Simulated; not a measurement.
# Co2N2, r2SCAN +U: a self-consistent calculation at fixed positions

Program: an electronic-structure code (development build), plane waves with its own PAW datasets. The cell is a known structure type with other elements put in, at an estimated volume. It was generated, and needn't be a real material.

## Input

Lengths are in Å, energies in eV and positions fractional. Keys for the starting density, mixing and convergence are left out.

```yaml
crystal:
  lattice:
    - [4.06048477, 2.03024239, 2.03024239]
    - [2.03024239, 4.06048477, 2.03024239]
    - [2.03024239, 2.03024239, 4.06048477]
  symmetry: { detect: false, time_reversal: true }
  atoms:
    - { symbol: Co, position: [0.0, 0.0, 0.0], spin: 4.0 }
    - { symbol: Co, position: [0.5, 0.5, 0.5], spin: 4.0 }
    - { symbol: "N", position: [0.25, 0.25, 0.25] }
    - { symbol: "N", position: [0.75, 0.75, 0.75] }
kpoints:
  mp_grid: { grid: [7, 7, 7], shift: [0.0, 0.0, 0.0] }
magnetization:
  spin_polarized: true
scf:
  occupations: { method: fermi_dirac, width: 0.0415 }
hamiltonian:
  pseudopotentials: { kind: paw }
  xc: r2scan
  hubbard:
    projectors: all-electron-ortho-atomic
    sites: [{ species: Co, l: d, u_eff: 5.68 }]
basis:
  ecutwfc: 500
```

## Result

- Free energy: -11026.7035 eV per cell, -2756.6759 eV per atom (its zero depends on the PAW datasets)
- Energy extrapolated to zero smearing: -11026.6997 eV per cell
- Valence electrons: 44
- k-points at the start of the run: 172
- Spin: collinear
- Total spin moment of the cell: about 4.0 μB

Electrons near each atom are the smooth valence density's integral over a sphere (radii in Å: Co 1.39, N 1.02). The spheres may overlap, only waves up to 11 Å⁻¹ are summed, and the values aren't ionic charges. The spin moments are the program's own, from other spheres that don't overlap.

| Atom | Electrons | Spin moment, μB |
|---|---|---|
| Co 1 | 17.10 | 2.29 |
| Co 2 | 17.10 | 2.29 |
| N 3 | 5.01 | -0.39 |
| N 4 | 5.01 | -0.39 |

Long-wave Fourier components of the smooth valence density, as its integral over the cell times exp(-iG·r), in electrons:

| h k l | d, Å | Re | Im |
|---|---|---|---|
| 0 0 1 | 2.449 | 0.04 | 0.00 |
| 0 1 0 | 2.449 | 0.06 | 0.00 |
| 1 0 0 | 2.449 | 0.04 | 0.00 |
| 2 2 2 | 2.344 | 16.3 | 0.00 |
| 0 1 1 | 2.344 | 16.2 | 0.00 |
| 1 0 1 | 2.344 | 16.3 | 0.00 |
| 1 1 0 | 2.344 | 16.2 | 0.00 |
| 1 1 2 | 2.030 | 23.6 | 0.00 |
| 1 2 1 | 2.030 | 23.6 | 0.00 |
| 2 1 1 | 2.030 | 23.6 | 0.00 |
| 1 2 2 | 1.863 | -0.10 | 0.00 |
| 2 2 1 | 1.863 | -0.10 | 0.00 |
| 3 3 3 | 1.563 | -0.05 | 0.00 |
| 2 3 2 | 1.563 | -0.13 | 0.00 |

This state isn't known to be the ground state.
